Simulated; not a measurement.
# Ir2LuSi2, a composed functional: a self-consistent calculation at fixed positions

Program: an electronic-structure code (development build), plane waves with its own PAW datasets. The cell is a known structure type with other elements put in, then strained and with its atoms displaced. It was generated, and needn't be a real material.

## Input

Lengths are in Å, energies in eV and positions fractional. Keys for the starting density, mixing and convergence are left out.

```yaml
crystal:
  lattice:
    - [0.001743, 4.175724, 0.032304]
    - [4.166328, 0.001743, -0.017689]
    - [2.10477, 2.050869, -4.832633]
  atoms:
    - { symbol: Ir, position: [0.761255, 0.254872, 0.501687] }
    - { symbol: Ir, position: [0.233711, 0.778581, 0.513971] }
    - { symbol: Lu, position: [0.024221, 0.004735, 0.043276] }
    - { symbol: Si, position: [0.359957, 0.381895, 0.249923] }
    - { symbol: Si, position: [0.619241, 0.633951, 0.750079] }
kpoints:
  mp_grid: { grid: [5, 5, 4], shift: [0.5, 0.0, 0.0] }
magnetization:
  spin_polarized: false
scf:
  occupations: { method: fermi_dirac, width: 0.0168 }
  lower_state_search: "off"
hamiltonian:
  pseudopotentials: { kind: paw }
  xc: { exchange: r2scan, correlation: pbesol }
basis:
  ecutwfc: 500
```

## Result

- Free energy: -39966.5906 eV per cell, -7993.3181 eV per atom (its zero depends on the PAW datasets)
- Energy extrapolated to zero smearing: -39966.5898 eV per cell
- Valence electrons: 67
- k-points at the start of the run: 51
- Spin: not polarised

Electrons near each atom are the smooth valence density's integral over a sphere (radii in Å: Ir 1.40, Lu 1.40, Si 1.40). The spheres may overlap, only waves up to 11 Å⁻¹ are summed, and the values aren't ionic charges.

| Atom | Electrons |
|---|---|
| Ir 1 | 16.28 |
| Ir 2 | 16.29 |
| Lu 3 | 22.81 |
| Si 4 | 4.03 |
| Si 5 | 4.05 |

Long-wave Fourier components of the smooth valence density, as its integral over the cell times exp(-iG·r), in electrons:

| h k l | d, Å | Re | Im |
|---|---|---|---|
| 0 0 1 | 4.839 | -7.04 | -4.33 |
| 1 0 0 | 3.856 | 18.8 | -3.11 |
| 0 1 1 | 3.839 | 13.1 | -5.22 |
| 0 1 0 | 3.815 | 18.5 | -0.64 |
| 1 0 1 | 3.812 | 13.8 | -8.14 |
| 1 1 1 | 2.951 | -2.25 | -4.67 |
| 1 -1 0 | 2.948 | -0.45 | -4.20 |
| 1 0 -1 | 2.572 | 14.2 | 1.79 |
| 0 1 2 | 2.561 | 16.3 | -8.95 |
| 0 1 -1 | 2.540 | 15.2 | 3.70 |
| 1 -1 -1 | 2.537 | 31.1 | 5.01 |
| 1 0 2 | 2.534 | 12.7 | -9.82 |
| 1 1 0 | 2.525 | 31.4 | -4.26 |
| 1 1 2 | 2.514 | 27.4 | -13.2 |

This state isn't known to be the ground state.
